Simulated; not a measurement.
# HgCl4F6, PBE: a self-consistent calculation at fixed positions

Program: an electronic-structure code (development build), plane waves with its own PAW datasets. The cell is a known structure type with other elements put in, at an estimated volume. It was generated, and needn't be a real material.

## Input

Lengths are in Å, energies in eV and positions fractional. Keys for the starting density, mixing and convergence are left out.

```yaml
crystal:
  lattice:
    - [5.826238, 0.0, 0.0]
    - [-1.98848, 6.439651, 0.0]
    - [-2.486873, -2.746937, 6.539964]
  atoms:
    - { symbol: Hg, position: [0.0, 0.0, 0.0] }
    - { symbol: Cl, position: [0.211, 0.131, 0.8091] }
    - { symbol: Cl, position: [0.789, 0.869, 0.1909] }
    - { symbol: F, position: [0.3881, 0.0127, 0.7443] }
    - { symbol: F, position: [0.6119, 0.9873, 0.2557] }
    - { symbol: Cl, position: [0.192, 0.324, 0.7372] }
    - { symbol: Cl, position: [0.808, 0.676, 0.2628] }
    - { symbol: F, position: [0.3306, 0.4104, 0.617] }
    - { symbol: F, position: [0.6694, 0.5896, 0.383] }
    - { symbol: F, position: [0.028, 0.4587, 0.7829] }
    - { symbol: F, position: [0.972, 0.5413, 0.2171] }
kpoints:
  mp_grid: { grid: [4, 3, 3], shift: [0.0, 0.0, 0.0] }
magnetization:
  spin_polarized: false
scf:
  occupations: { method: fermi_dirac }
  lower_state_search: "off"
hamiltonian:
  pseudopotentials: { kind: paw }
  xc: pbe
basis:
  ecutwfc: 420
```

## Result

- Free energy: -22948.3503 eV per cell, -2086.2137 eV per atom (its zero depends on the PAW datasets)
- Energy extrapolated to zero smearing: -22948.3171 eV per cell
- Valence electrons: 90
- k-points at the start of the run: 19
- Spin: not polarised

Electrons near each atom are the smooth valence density's integral over a sphere (radii in Å: Hg 1.40, Cl 1.28, F 0.96). The spheres may overlap, only waves up to 11 Å⁻¹ are summed, and the values aren't ionic charges.

| Atom | Electrons |
|---|---|
| Hg 1 | 18.64 |
| Cl 2 | 8.13 |
| Cl 3 | 8.13 |
| F 4 | 6.81 |
| F 5 | 6.81 |
| Cl 6 | 9.26 |
| Cl 7 | 9.26 |
| F 8 | 6.89 |
| F 9 | 6.89 |
| F 10 | 6.84 |
| F 11 | 6.84 |

Long-wave Fourier components of the smooth valence density, as its integral over the cell times exp(-iG·r), in electrons:

| h k l | d, Å | Re | Im |
|---|---|---|---|
| 0 0 1 | 6.540 | 13.5 | 0.00 |
| 0 1 0 | 5.937 | 9.42 | 0.00 |
| 0 1 -1 | 5.607 | -1.08 | 0.00 |
| 1 0 -1 | 5.231 | -12.7 | 0.00 |
| 1 0 0 | 5.004 | 19.4 | 0.00 |
| 1 -1 0 | 4.974 | 23.3 | 0.00 |
| 1 -1 -1 | 4.189 | 11.1 | 0.00 |
| 1 -1 1 | 3.763 | 4.60 | 0.00 |
| 0 1 1 | 3.735 | 43.2 | 0.00 |
| 1 1 -1 | 3.705 | 5.74 | 0.00 |
| 1 0 -2 | 3.537 | 12.9 | 0.00 |
| 0 1 -2 | 3.492 | 13.0 | 0.00 |
| 1 0 1 | 3.332 | 50.5 | 0.00 |
| 0 0 2 | 3.270 | -19.8 | 0.00 |

This state isn't known to be the ground state.
